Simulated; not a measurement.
# Sn4YCa, r2SCAN: a self-consistent calculation at fixed positions

Program: an electronic-structure code (development build), plane waves with its own PAW datasets. The cell is a known structure type with other elements put in, at an estimated volume. It was generated, and needn't be a real material.

## Input

Lengths are in Å, energies in eV and positions fractional. Keys for the starting density, mixing and convergence are left out.

```yaml
crystal:
  lattice:
    - [4.835152, 0.0, 0.0]
    - [-2.417576, 4.187366, 0.0]
    - [0.0, 0.0, 7.696726]
  atoms:
    - { symbol: Sn, position: [0.6667, 0.3333, 0.22249] }
    - { symbol: Sn, position: [0.6666, 0.3333, 0.77751] }
    - { symbol: Sn, position: [0.3333, 0.6667, 0.30839] }
    - { symbol: Sn, position: [0.3334, 0.6667, 0.69161] }
    - { symbol: "Y", position: [0.0, 0.0, 0.0] }
    - { symbol: Ca, position: [0.0, 0.0, 0.5] }
kpoints:
  mp_grid: { grid: [4, 4, 3], shift: [0.0, 0.0, 0.5] }
magnetization:
  spin_polarized: false
scf:
  occupations: { method: fermi_dirac }
  lower_state_search: "off"
hamiltonian:
  pseudopotentials: { kind: paw }
  xc: r2scan
basis:
  ecutwfc: 500
```

## Result

- Free energy: -29837.2289 eV per cell, -4972.8715 eV per atom (its zero depends on the PAW datasets)
- Energy extrapolated to zero smearing: -29837.1689 eV per cell
- Valence electrons: 77
- k-points at the start of the run: 17
- Spin: not polarised

Electrons near each atom are the smooth valence density's integral over a sphere (radii in Å: Sn 1.40, Y 1.40, Ca 1.40). The spheres may overlap, only waves up to 11 Å⁻¹ are summed, and the values aren't ionic charges.

| Atom | Electrons |
|---|---|
| Sn 1 | 12.36 |
| Sn 2 | 12.36 |
| Sn 3 | 12.39 |
| Sn 4 | 12.39 |
| Y 5 | 8.78 |
| Ca 6 | 8.52 |

Long-wave Fourier components of the smooth valence density, as its integral over the cell times exp(-iG·r), in electrons:

| h k l | d, Å | Re | Im |
|---|---|---|---|
| 0 0 1 | 7.697 | -4.08 | 0.00 |
| 0 1 0 | 4.187 | -6.51 | -0.03 |
| 1 0 0 | 4.187 | -6.53 | 0.03 |
| 1 -1 0 | 4.187 | -6.53 | -0.03 |
| 0 0 2 | 3.848 | -19.7 | 0.00 |
| 0 1 1 | 3.678 | 1.63 | -8.74 |
| 0 1 -1 | 3.678 | 1.63 | -8.74 |
| 1 0 1 | 3.678 | 1.63 | 8.73 |
| 1 0 -1 | 3.678 | 1.63 | 8.75 |
| 1 -1 1 | 3.678 | 1.63 | -8.73 |
| 1 -1 -1 | 3.678 | 1.63 | -8.75 |
| 0 1 2 | 2.833 | 23.1 | 2.65 |
| 0 1 -2 | 2.833 | 23.1 | 2.65 |
| 1 0 2 | 2.833 | 23.1 | -2.65 |

This state isn't known to be the ground state.
